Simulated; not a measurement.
# Mn8, r2SCAN: a self-consistent calculation at fixed positions

Program: an electronic-structure code (development build), plane waves with its own PAW datasets. The system is an isolated atom, molecule or cluster in a periodic box.

## Input

Lengths are in Å, energies in eV and positions fractional. Keys for the starting density, mixing and convergence are left out.

```yaml
crystal:
  lattice:
    - [12.334392, 0.0, 0.0]
    - [0.0, 12.334392, 0.0]
    - [0.0, 0.0, 12.334392]
  atoms:
    - { symbol: Mn, position: [0.314528952, 0.5, 0.5] }
    - { symbol: Mn, position: [0.592735524, 0.5, 0.31635085] }
    - { symbol: Mn, position: [0.572863626, 0.33440085, 0.408175425] }
    - { symbol: Mn, position: [0.572863626, 0.33440085, 0.591824575] }
    - { symbol: Mn, position: [0.5, 0.5, 0.5] }
    - { symbol: Mn, position: [0.592735524, 0.5, 0.68364915] }
    - { symbol: Mn, position: [0.572863626, 0.66559915, 0.408175425] }
    - { symbol: Mn, position: [0.572863626, 0.66559915, 0.591824575] }
kpoints:
  mp_grid: { grid: [1, 1, 1], shift: [0.0, 0.0, 0.0] }
magnetization:
  spin_polarized: false
scf:
  occupations: { method: gaussian, width: 0.1045 }
  lower_state_search: "off"
hamiltonian:
  pseudopotentials: { kind: paw }
  xc: r2scan
basis:
  ecutwfc: 500
```

## Result

- Free energy: -31194.7624 eV per cell, -3899.3453 eV per atom (its zero depends on the PAW datasets)
- Energy extrapolated to zero smearing: -31194.7125 eV per cell
- Valence electrons: 120
- k-points at the start of the run: 1
- Spin: not polarised

Electrons near each atom are the smooth valence density's integral over a sphere (radii in Å: Mn 1.40). The spheres may overlap, only waves up to 11 Å⁻¹ are summed, and the values aren't ionic charges.

| Atom | Electrons |
|---|---|
| Mn 1 | 13.93 |
| Mn 2 | 14.24 |
| Mn 3 | 14.31 |
| Mn 4 | 14.31 |
| Mn 5 | 14.60 |
| Mn 6 | 14.24 |
| Mn 7 | 14.31 |
| Mn 8 | 14.31 |

Long-wave Fourier components of the smooth valence density, as its integral over the cell times exp(-iG·r), in electrons:

| h k l | d, Å | Re | Im |
|---|---|---|---|
| 0 0 1 | 12.334 | -90.3 | 0.00 |
| 0 1 0 | 12.334 | -88.3 | 0.00 |
| 1 0 0 | 12.334 | -97.0 | 28.4 |
| 0 1 1 | 8.722 | 64.6 | 0.00 |
| 0 1 -1 | 8.722 | 64.6 | 0.00 |
| 1 0 1 | 8.722 | 72.5 | -14.5 |
| 1 0 -1 | 8.722 | 72.5 | -14.5 |
| 1 1 0 | 8.722 | 69.7 | -15.4 |
| 1 -1 0 | 8.722 | 69.7 | -15.4 |
| 1 1 1 | 7.121 | -50.3 | 4.11 |
| 1 1 -1 | 7.121 | -50.3 | 4.11 |
| 1 -1 1 | 7.121 | -50.3 | 4.11 |
| 1 -1 -1 | 7.121 | -50.3 | 4.11 |
| 0 0 2 | 6.167 | 31.5 | 0.00 |

This state isn't known to be the ground state.
